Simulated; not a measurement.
# GeLiAl, PBE: a self-consistent calculation at fixed positions

Program: an electronic-structure code (development build), plane waves with its own PAW datasets. The cell matches entry 2014790 of the Crystallography Open Database, at 1.000 times its volume per atom.

## Input

Lengths are in Å, energies in eV and positions fractional. Keys for the starting density, mixing and convergence are left out.

```yaml
crystal:
  lattice:
    - [0.0, 2.98954, 2.98954]
    - [2.98954, 0.0, 2.98954]
    - [2.98954, 2.98954, 0.0]
  atoms:
    - { symbol: Ge, position: [0.5, 0.5, 0.5] }
    - { symbol: Li, position: [0.75, 0.75, 0.75] }
    - { symbol: Al, position: [0.25, 0.25, 0.25] }
kpoints:
  mp_grid: { grid: [5, 5, 5], shift: [0.0, 0.0, 0.0] }
magnetization:
  spin_polarized: false
scf:
  occupations: { method: fermi_dirac }
  lower_state_search: "off"
hamiltonian:
  pseudopotentials: { kind: paw }
  xc: pbe
basis:
  ecutwfc: 420
```

## Result

- Free energy: -5038.0097 eV per cell, -1679.3366 eV per atom (its zero depends on the PAW datasets)
- Energy extrapolated to zero smearing: -5038.0059 eV per cell
- Valence electrons: 20
- k-points at the start of the run: 10
- Spin: not polarised

Electrons near each atom are the smooth valence density's integral over a sphere (radii in Å: Ge 1.40, Li 1.40, Al 1.40). The spheres may overlap, only waves up to 11 Å⁻¹ are summed, and the values aren't ionic charges.

| Atom | Electrons |
|---|---|
| Ge 1 | 13.25 |
| Li 2 | 2.94 |
| Al 3 | 2.10 |

Long-wave Fourier components of the smooth valence density, as its integral over the cell times exp(-iG·r), in electrons:

| h k l | d, Å | Re | Im |
|---|---|---|---|
| 0 0 1 | 3.452 | -10.5 | 1.19 |
| 0 1 0 | 3.452 | -10.5 | 1.19 |
| 1 0 0 | 3.452 | -10.5 | 1.19 |
| 1 1 1 | 3.452 | -10.5 | -1.19 |
| 0 1 1 | 2.990 | 7.39 | 0.00 |
| 1 0 1 | 2.990 | 7.39 | 0.00 |
| 1 1 0 | 2.990 | 7.39 | 0.00 |
| 0 1 -1 | 2.114 | 9.01 | 0.00 |
| 1 0 -1 | 2.114 | 9.01 | 0.00 |
| 1 1 2 | 2.114 | 9.01 | 0.00 |
| 1 -1 0 | 2.114 | 9.01 | 0.00 |
| 1 2 1 | 2.114 | 9.01 | 0.00 |
| 2 1 1 | 2.114 | 9.01 | 0.00 |
| 0 1 2 | 1.803 | -6.57 | -1.58 |

This state isn't known to be the ground state.
